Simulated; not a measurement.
# Mg4Tl2Li2, PBE: a self-consistent calculation at fixed positions

Program: an electronic-structure code (development build), plane waves with its own PAW datasets. The cell is strained, with displaced atoms. It was generated, and needn't be a real material.

## Input

Lengths are in Å, energies in eV and positions fractional. Keys for the starting density, mixing and convergence are left out.

```yaml
crystal:
  lattice:
    - [-3.191745, 0.01433, 3.223289]
    - [3.375649, -0.003822, 3.407193]
    - [-0.018152, 6.649111, 0.010507]
  atoms:
    - { symbol: Mg, position: [0.017687, 0.500627, 0.259548] }
    - { symbol: Mg, position: [0.438016, 0.050525, 0.780066] }
    - { symbol: Mg, position: [0.988964, 0.518615, 0.752665] }
    - { symbol: Mg, position: [0.529091, 0.962228, 0.253226] }
    - { symbol: Tl, position: [0.983634, 0.988894, 0.990513] }
    - { symbol: Tl, position: [0.534456, 0.509344, 0.540913] }
    - { symbol: Li, position: [0.021125, 0.036791, 0.504819] }
    - { symbol: Li, position: [0.479595, 0.487718, 0.985839] }
kpoints:
  mp_grid: { grid: [4, 4, 3], shift: [0.0, 0.0, 0.5] }
magnetization:
  spin_polarized: false
scf:
  occupations: { method: fermi_dirac }
  lower_state_search: "off"
hamiltonian:
  pseudopotentials: { kind: paw }
  xc: pbe
basis:
  ecutwfc: 420
```

## Result

- Free energy: -30992.0226 eV per cell, -3874.0028 eV per atom (its zero depends on the PAW datasets)
- Energy extrapolated to zero smearing: -30991.9851 eV per cell
- Valence electrons: 72
- k-points at the start of the run: 26
- Spin: not polarised

Electrons near each atom are the smooth valence density's integral over a sphere (radii in Å: Mg 1.40, Tl 1.40, Li 1.40). The spheres may overlap, only waves up to 11 Å⁻¹ are summed, and the values aren't ionic charges.

| Atom | Electrons |
|---|---|
| Mg 1 | 8.96 |
| Mg 2 | 9.19 |
| Mg 3 | 9.18 |
| Mg 4 | 8.99 |
| Tl 5 | 11.61 |
| Tl 6 | 11.59 |
| Li 7 | 2.74 |
| Li 8 | 2.81 |

Long-wave Fourier components of the smooth valence density, as its integral over the cell times exp(-iG·r), in electrons:

| h k l | d, Å | Re | Im |
|---|---|---|---|
| 0 0 1 | 6.649 | 1.47 | 3.73 |
| 0 1 0 | 4.796 | -0.68 | 0.92 |
| 1 0 0 | 4.536 | 0.85 | 0.48 |
| 0 1 -1 | 3.893 | 11.4 | 2.07 |
| 0 1 1 | 3.887 | 17.9 | -2.16 |
| 1 0 1 | 3.758 | 13.4 | -2.55 |
| 1 0 -1 | 3.736 | 8.41 | -0.31 |
| 0 0 2 | 3.325 | -10.9 | 1.56 |
| 1 1 0 | 3.311 | -10.8 | -0.81 |
| 1 -1 0 | 3.280 | -7.90 | -3.03 |
| 1 1 1 | 2.968 | 0.56 | 6.26 |
| 1 1 -1 | 2.960 | -1.42 | 1.53 |
| 1 -1 1 | 2.948 | 9.40 | 3.76 |
| 1 -1 -1 | 2.935 | -9.92 | -3.37 |

This state isn't known to be the ground state.
